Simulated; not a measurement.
# Ru2Li2, RPBE: a self-consistent calculation at fixed positions

Program: an electronic-structure code (development build), plane waves with its own PAW datasets. The cell is a known structure type with other elements put in, at an estimated volume. It was generated, and needn't be a real material.

## Input

Lengths are in Å, energies in eV and positions fractional. Keys for the starting density, mixing and convergence are left out.

```yaml
crystal:
  lattice:
    - [0.0, 3.11540788, 3.11540788]
    - [3.11540788, 0.0, 3.11540788]
    - [3.11540788, 3.11540788, 0.0]
  atoms:
    - { symbol: Ru, position: [0.5, 0.5, 0.5] }
    - { symbol: Ru, position: [0.75, 0.75, 0.75] }
    - { symbol: Li, position: [0.0, 0.0, 0.0] }
    - { symbol: Li, position: [0.25, 0.25, 0.25] }
kpoints:
  mp_grid: { grid: [5, 5, 5], shift: [0.0, 0.0, 0.0] }
magnetization:
  spin_polarized: false
scf:
  occupations: { method: fermi_dirac }
  lower_state_search: "off"
hamiltonian:
  pseudopotentials: { kind: paw }
  xc: rpbe
basis:
  ecutwfc: 420
```

## Result

- Free energy: -12182.0750 eV per cell, -3045.5188 eV per atom (its zero depends on the PAW datasets)
- Energy extrapolated to zero smearing: -12182.0231 eV per cell
- Valence electrons: 38
- k-points at the start of the run: 10
- Spin: not polarised

Electrons near each atom are the smooth valence density's integral over a sphere (radii in Å: Ru 1.40, Li 1.40). The spheres may overlap, only waves up to 11 Å⁻¹ are summed, and the values aren't ionic charges.

| Atom | Electrons |
|---|---|
| Ru 1 | 14.91 |
| Ru 2 | 14.91 |
| Li 3 | 2.91 |
| Li 4 | 2.91 |

Long-wave Fourier components of the smooth valence density, as its integral over the cell times exp(-iG·r), in electrons:

| h k l | d, Å | Re | Im |
|---|---|---|---|
| 0 0 1 | 3.597 | -9.02 | 9.02 |
| 0 1 0 | 3.597 | -9.02 | 9.02 |
| 1 0 0 | 3.597 | -9.02 | 9.02 |
| 1 1 1 | 3.597 | -9.02 | -9.02 |
| 0 1 -1 | 2.203 | 16.5 | 0.00 |
| 1 0 -1 | 2.203 | 16.5 | 0.00 |
| 1 1 2 | 2.203 | 16.5 | 0.00 |
| 1 -1 0 | 2.203 | 16.5 | 0.00 |
| 1 2 1 | 2.203 | 16.5 | 0.00 |
| 2 1 1 | 2.203 | 16.5 | 0.00 |
| 0 1 2 | 1.879 | -3.69 | -3.69 |
| 0 2 1 | 1.879 | -3.69 | -3.69 |
| 1 0 2 | 1.879 | -3.69 | -3.69 |
| 1 1 -1 | 1.879 | -3.69 | 3.69 |

This state isn't known to be the ground state.
